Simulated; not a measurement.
# GdPd2Al3Au4I4, PBE: a self-consistent calculation at fixed positions

Program: an electronic-structure code (development build), plane waves with its own PAW datasets. The cell is a stack of two films. It was generated, and needn't be a real material.

## Input

Lengths are in Å, energies in eV and positions fractional. Keys for the starting density, mixing and convergence are left out.

```yaml
crystal:
  lattice:
    - [5.008876, -0.020317, -0.003169]
    - [0.017818, -4.335872, 0.012588]
    - [-0.011666, -0.052848, 18.397415]
  atoms:
    - { symbol: Gd, position: [0.715991, 0.362467, 0.054656] }
    - { symbol: Pd, position: [0.144348, 0.166536, 0.144908] }
    - { symbol: Pd, position: [0.726825, 0.270348, 0.244901] }
    - { symbol: Al, position: [0.44829, 0.682727, 0.184233] }
    - { symbol: Al, position: [0.232943, 0.748746, 0.051978] }
    - { symbol: Al, position: [0.9798, 0.712072, 0.186872] }
    - { symbol: Au, position: [0.817658, 0.09249, 0.356431] }
    - { symbol: Au, position: [0.85762, 0.637466, 0.709101] }
    - { symbol: Au, position: [0.365119, 0.587013, 0.349821] }
    - { symbol: Au, position: [0.32905, 0.141052, 0.678774] }
    - { symbol: I, position: [0.133151, 0.345043, 0.445727] }
    - { symbol: I, position: [0.085061, 0.363124, 0.801689] }
    - { symbol: I, position: [0.656083, 0.87606, 0.59082] }
    - { symbol: I, position: [0.665611, 0.894065, 0.933228] }
kpoints:
  mp_grid: { grid: [4, 4, 1], shift: [0.5, 0.5, 0.5] }
magnetization:
  spin_polarized: false
scf:
  occupations: { method: fermi_dirac }
  lower_state_search: "off"
hamiltonian:
  pseudopotentials: { kind: paw }
  xc: pbe
basis:
  ecutwfc: 420
```

## Result

- Free energy: -107532.0324 eV per cell, -7680.8595 eV per atom (its zero depends on the PAW datasets)
- Energy extrapolated to zero smearing: -107531.5662 eV per cell
- Valence electrons: 207
- k-points at the start of the run: 8
- Spin: not polarised

Electrons near each atom are the smooth valence density's integral over a sphere (radii in Å: Gd 1.40, Pd 1.40, Al 1.40, Au 1.40, I 1.40). The spheres may overlap, only waves up to 11 Å⁻¹ are summed, and the values aren't ionic charges.

| Atom | Electrons |
|---|---|
| Gd 1 | 15.88 |
| Pd 2 | 17.50 |
| Pd 3 | 17.56 |
| Al 4 | 2.24 |
| Al 5 | 2.01 |
| Al 6 | 2.48 |
| Au 7 | 18.03 |
| Au 8 | 17.97 |
| Au 9 | 17.86 |
| Au 10 | 17.75 |
| I 11 | 15.28 |
| I 12 | 15.23 |
| I 13 | 15.13 |
| I 14 | 15.10 |

Long-wave Fourier components of the smooth valence density, as its integral over the cell times exp(-iG·r), in electrons:

| h k l | d, Å | Re | Im |
|---|---|---|---|
| 0 0 1 | 18.397 | -11.6 | -12.7 |
| 0 0 2 | 9.199 | -29.6 | -4.76 |
| 0 0 3 | 6.132 | 34.8 | -24.2 |
| 1 0 0 | 5.009 | 9.18 | 22.2 |
| 1 0 -1 | 4.834 | -2.98 | 11.1 |
| 1 0 1 | 4.831 | 5.00 | 16.9 |
| 0 0 4 | 4.599 | -20.8 | 12.4 |
| 1 0 -2 | 4.401 | -15.4 | 1.38 |
| 1 0 2 | 4.396 | -12.4 | 10.6 |
| 0 1 0 | 4.336 | -1.12 | -37.2 |
| 0 1 1 | 4.226 | -28.2 | -3.16 |
| 0 1 -1 | 4.215 | 27.5 | -9.22 |
| 0 1 2 | 3.931 | 3.65 | 0.71 |
| 0 1 -2 | 3.913 | 13.6 | 26.8 |

This state isn't known to be the ground state.
